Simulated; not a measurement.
# YTaCs2P6, PBE: a self-consistent calculation at fixed positions

Program: an electronic-structure code (development build), plane waves with its own PAW datasets. The cell is a known structure type with other elements put in, then strained and with its atoms displaced. It was generated, and needn't be a real material.

## Input

Lengths are in Å, energies in eV and positions fractional. Keys for the starting density, mixing and convergence are left out.

```yaml
crystal:
  lattice:
    - [-0.115752, 4.753766, 4.710868]
    - [4.762407, -0.083391, 4.678507]
    - [4.755393, 4.714391, -0.076377]
  atoms:
    - { symbol: "Y", position: [0.998673, 0.002194, 0.999373] }
    - { symbol: Ta, position: [0.493829, 0.500737, 0.499182] }
    - { symbol: Cs, position: [0.252172, 0.246875, 0.252222] }
    - { symbol: Cs, position: [0.735992, 0.756879, 0.745942] }
    - { symbol: P, position: [0.738434, 0.262232, 0.260508] }
    - { symbol: P, position: [0.241542, 0.738404, 0.270763] }
    - { symbol: P, position: [0.274785, 0.73348, 0.736281] }
    - { symbol: P, position: [0.74323, 0.261308, 0.749928] }
    - { symbol: P, position: [0.266066, 0.252749, 0.749095] }
    - { symbol: P, position: [0.744275, 0.734467, 0.260023] }
kpoints:
  mp_grid: { grid: [3, 3, 3], shift: [0.5, 0.0, 0.0] }
magnetization:
  spin_polarized: false
scf:
  occupations: { method: fermi_dirac, width: 0.011 }
  lower_state_search: "off"
hamiltonian:
  pseudopotentials: { kind: paw }
  xc: pbe
basis:
  ecutwfc: 420
```

## Result

- Free energy: -29653.6902 eV per cell, -2965.3690 eV per atom (its zero depends on the PAW datasets)
- Energy extrapolated to zero smearing: -29653.6886 eV per cell
- Valence electrons: 72
- k-points at the start of the run: 14
- Spin: not polarised

Electrons near each atom are the smooth valence density's integral over a sphere (radii in Å: Y 1.40, Ta 1.40, Cs 1.40, P 1.39). The spheres may overlap, only waves up to 11 Å⁻¹ are summed, and the values aren't ionic charges.

| Atom | Electrons |
|---|---|
| Y 1 | 9.61 |
| Ta 2 | 12.12 |
| Cs 3 | 6.77 |
| Cs 4 | 6.77 |
| P 5 | 4.54 |
| P 6 | 4.57 |
| P 7 | 4.56 |
| P 8 | 4.50 |
| P 9 | 4.62 |
| P 10 | 4.55 |

Long-wave Fourier components of the smooth valence density, as its integral over the cell times exp(-iG·r), in electrons:

| h k l | d, Å | Re | Im |
|---|---|---|---|
| 1 0 0 | 5.584 | -3.79 | -0.30 |
| 0 1 0 | 5.535 | -3.05 | -0.11 |
| 0 0 1 | 5.525 | -3.37 | 0.00 |
| 1 1 1 | 5.408 | -2.28 | -0.40 |
| 0 1 1 | 4.815 | 13.2 | -0.52 |
| 1 0 1 | 4.774 | 13.1 | -0.44 |
| 1 1 0 | 4.732 | 13.1 | 0.09 |
| 1 -1 0 | 3.435 | 17.0 | 0.58 |
| 1 0 -1 | 3.414 | 16.9 | 1.28 |
| 0 1 -1 | 3.377 | 16.7 | -0.88 |
| 1 1 2 | 3.347 | 16.5 | 0.78 |
| 2 1 1 | 3.345 | 16.4 | 0.97 |
| 1 2 1 | 3.337 | 16.4 | 0.17 |
| 1 -1 -1 | 2.933 | -0.12 | -0.20 |

This state isn't known to be the ground state.
